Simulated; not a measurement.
# Sn4Ga2Nb10, PBE: a self-consistent calculation at fixed positions

Program: an electronic-structure code (development build), plane waves with its own PAW datasets. The cell is disordered. It was generated, and needn't be a real material.

## Input

Lengths are in Å, energies in eV and positions fractional. Keys for the starting density, mixing and convergence are left out.

```yaml
crystal:
  lattice:
    - [7.120209, 0.757865, -0.896039]
    - [0.697376, 6.676249, -0.623727]
    - [-0.001396, -0.404991, 6.872625]
  atoms:
    - { symbol: Sn, position: [0.650151, 0.902904, 0.305643] }
    - { symbol: Sn, position: [0.322379, 0.124884, 0.371854] }
    - { symbol: Sn, position: [0.735392, 0.036384, 0.876404] }
    - { symbol: Sn, position: [0.069196, 0.823097, 0.758666] }
    - { symbol: Ga, position: [0.921102, 0.039871, 0.496556] }
    - { symbol: Ga, position: [0.191337, 0.40391, 0.165605] }
    - { symbol: Nb, position: [0.926269, 0.342797, 0.875584] }
    - { symbol: Nb, position: [0.604497, 0.293353, 0.592258] }
    - { symbol: Nb, position: [0.279971, 0.442553, 0.814456] }
    - { symbol: Nb, position: [0.564225, 0.318872, 0.160356] }
    - { symbol: Nb, position: [0.334056, 0.790448, 0.09463] }
    - { symbol: Nb, position: [0.691342, 0.694243, 0.623987] }
    - { symbol: Nb, position: [0.368988, 0.002962, 0.739102] }
    - { symbol: Nb, position: [0.004452, 0.39687, 0.475499] }
    - { symbol: Nb, position: [0.947529, 0.739657, 0.089812] }
    - { symbol: Nb, position: [0.309316, 0.638683, 0.478245] }
kpoints:
  mp_grid: { grid: [3, 3, 3], shift: [0.5, 0.5, 0.0] }
magnetization:
  spin_polarized: false
scf:
  occupations: { method: fermi_dirac }
  lower_state_search: "off"
hamiltonian:
  pseudopotentials: { kind: paw }
  xc: pbe
basis:
  ecutwfc: 420
```

## Result

- Free energy: -77174.7602 eV per cell, -4823.4225 eV per atom (its zero depends on the PAW datasets)
- Energy extrapolated to zero smearing: -77174.4943 eV per cell
- Valence electrons: 212
- k-points at the start of the run: 14
- Spin: not polarised

Electrons near each atom are the smooth valence density's integral over a sphere (radii in Å: Sn 1.40, Ga 1.40, Nb 1.40). The spheres may overlap, only waves up to 11 Å⁻¹ are summed, and the values aren't ionic charges.

| Atom | Electrons |
|---|---|
| Sn 1 | 12.72 |
| Sn 2 | 12.77 |
| Sn 3 | 12.81 |
| Sn 4 | 12.80 |
| Ga 5 | 12.36 |
| Ga 6 | 12.65 |
| Nb 7 | 11.33 |
| Nb 8 | 11.54 |
| Nb 9 | 11.49 |
| Nb 10 | 11.21 |
| Nb 11 | 11.38 |
| Nb 12 | 11.38 |
| Nb 13 | 11.43 |
| Nb 14 | 11.36 |
| Nb 15 | 11.43 |
| Nb 16 | 11.41 |

Long-wave Fourier components of the smooth valence density, as its integral over the cell times exp(-iG·r), in electrons:

| h k l | d, Å | Re | Im |
|---|---|---|---|
| 1 0 0 | 7.007 | 1.22 | -8.95 |
| 0 0 1 | 6.771 | -12.4 | 8.51 |
| 0 1 0 | 6.527 | 6.66 | -3.24 |
| 1 1 0 | 5.345 | -6.86 | 26.1 |
| 1 0 -1 | 5.136 | 14.5 | -14.8 |
| 0 1 -1 | 5.027 | -3.85 | 1.65 |
| 1 0 1 | 4.641 | -2.96 | 6.60 |
| 1 1 -1 | 4.621 | -4.55 | -1.38 |
| 0 1 1 | 4.428 | -8.31 | 9.49 |
| 1 -1 0 | 4.357 | -11.1 | 13.2 |
| 1 1 1 | 3.869 | 2.78 | 28.6 |
| 1 -1 1 | 3.701 | -4.17 | -6.23 |
| 1 -1 -1 | 3.629 | -17.8 | 1.98 |
| 2 0 0 | 3.504 | -10.7 | 6.41 |

This state isn't known to be the ground state.
